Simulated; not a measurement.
# Y4Mo2Si4Te2, PBE: a self-consistent calculation at fixed positions

Program: an electronic-structure code (development build), plane waves with its own PAW datasets. The cell is a known structure type with other elements put in, at an estimated volume. It was generated, and needn't be a real material.

## Input

Lengths are in Å, energies in eV and positions fractional. Keys for the starting density, mixing and convergence are left out.

```yaml
crystal:
  lattice:
    - [7.578298, 0.0, 0.0]
    - [0.0, 7.578298, 0.0]
    - [0.0, 0.0, 4.573902]
  atoms:
    - { symbol: "Y", position: [0.17653, 0.67653, 0.5] }
    - { symbol: "Y", position: [0.32347, 0.17653, 0.5] }
    - { symbol: "Y", position: [0.82347, 0.32347, 0.5] }
    - { symbol: "Y", position: [0.67653, 0.82347, 0.5] }
    - { symbol: Mo, position: [0.0, 0.0, 0.0] }
    - { symbol: Mo, position: [0.5, 0.5, 0.0] }
    - { symbol: Si, position: [0.62546, 0.12546, 0.0] }
    - { symbol: Si, position: [0.87454, 0.62546, 0.0] }
    - { symbol: Si, position: [0.37454, 0.87454, 0.0] }
    - { symbol: Si, position: [0.12546, 0.37454, 0.0] }
    - { symbol: Te, position: [0.0, 0.0, 0.5] }
    - { symbol: Te, position: [0.5, 0.5, 0.5] }
kpoints:
  mp_grid: { grid: [3, 3, 4], shift: [0.0, 0.0, 0.0] }
magnetization:
  spin_polarized: false
scf:
  occupations: { method: gaussian, width: 0.086 }
  lower_state_search: "off"
hamiltonian:
  pseudopotentials: { kind: paw }
  xc: pbe
basis:
  ecutwfc: 420
```

## Result

- Free energy: -41809.2032 eV per cell, -3484.1003 eV per atom (its zero depends on the PAW datasets)
- Energy extrapolated to zero smearing: -41809.1963 eV per cell
- Valence electrons: 120
- k-points at the start of the run: 9
- Spin: not polarised

Electrons near each atom are the smooth valence density's integral over a sphere (radii in Å: Y 1.40, Mo 1.40, Si 1.40, Te 1.40). The spheres may overlap, only waves up to 11 Å⁻¹ are summed, and the values aren't ionic charges.

| Atom | Electrons |
|---|---|
| Y 1 | 8.94 |
| Y 2 | 8.94 |
| Y 3 | 8.94 |
| Y 4 | 8.94 |
| Mo 5 | 13.05 |
| Mo 6 | 13.05 |
| Si 7 | 3.07 |
| Si 8 | 3.07 |
| Si 9 | 3.07 |
| Si 10 | 3.07 |
| Te 11 | 15.00 |
| Te 12 | 15.00 |

Long-wave Fourier components of the smooth valence density, as its integral over the cell times exp(-iG·r), in electrons:

| h k l | d, Å | Re | Im |
|---|---|---|---|
| 1 1 0 | 5.359 | 37.3 | 0.00 |
| 1 -1 0 | 5.359 | 37.3 | 0.00 |
| 0 0 1 | 4.574 | -24.4 | 0.00 |
| 0 2 0 | 3.789 | 25.4 | 0.00 |
| 2 0 0 | 3.789 | 25.4 | 0.00 |
| 1 1 1 | 3.479 | -1.46 | 0.00 |
| 1 1 -1 | 3.479 | -1.46 | 0.00 |
| 1 -1 1 | 3.479 | -1.46 | 0.00 |
| 1 -1 -1 | 3.479 | -1.46 | 0.00 |
| 1 2 0 | 3.389 | -12.9 | 0.00 |
| 1 -2 0 | 3.389 | 12.9 | 0.00 |
| 2 1 0 | 3.389 | 12.9 | 0.00 |
| 2 -1 0 | 3.389 | -12.9 | 0.00 |
| 0 2 1 | 2.918 | 8.81 | 0.00 |

This state isn't known to be the ground state.
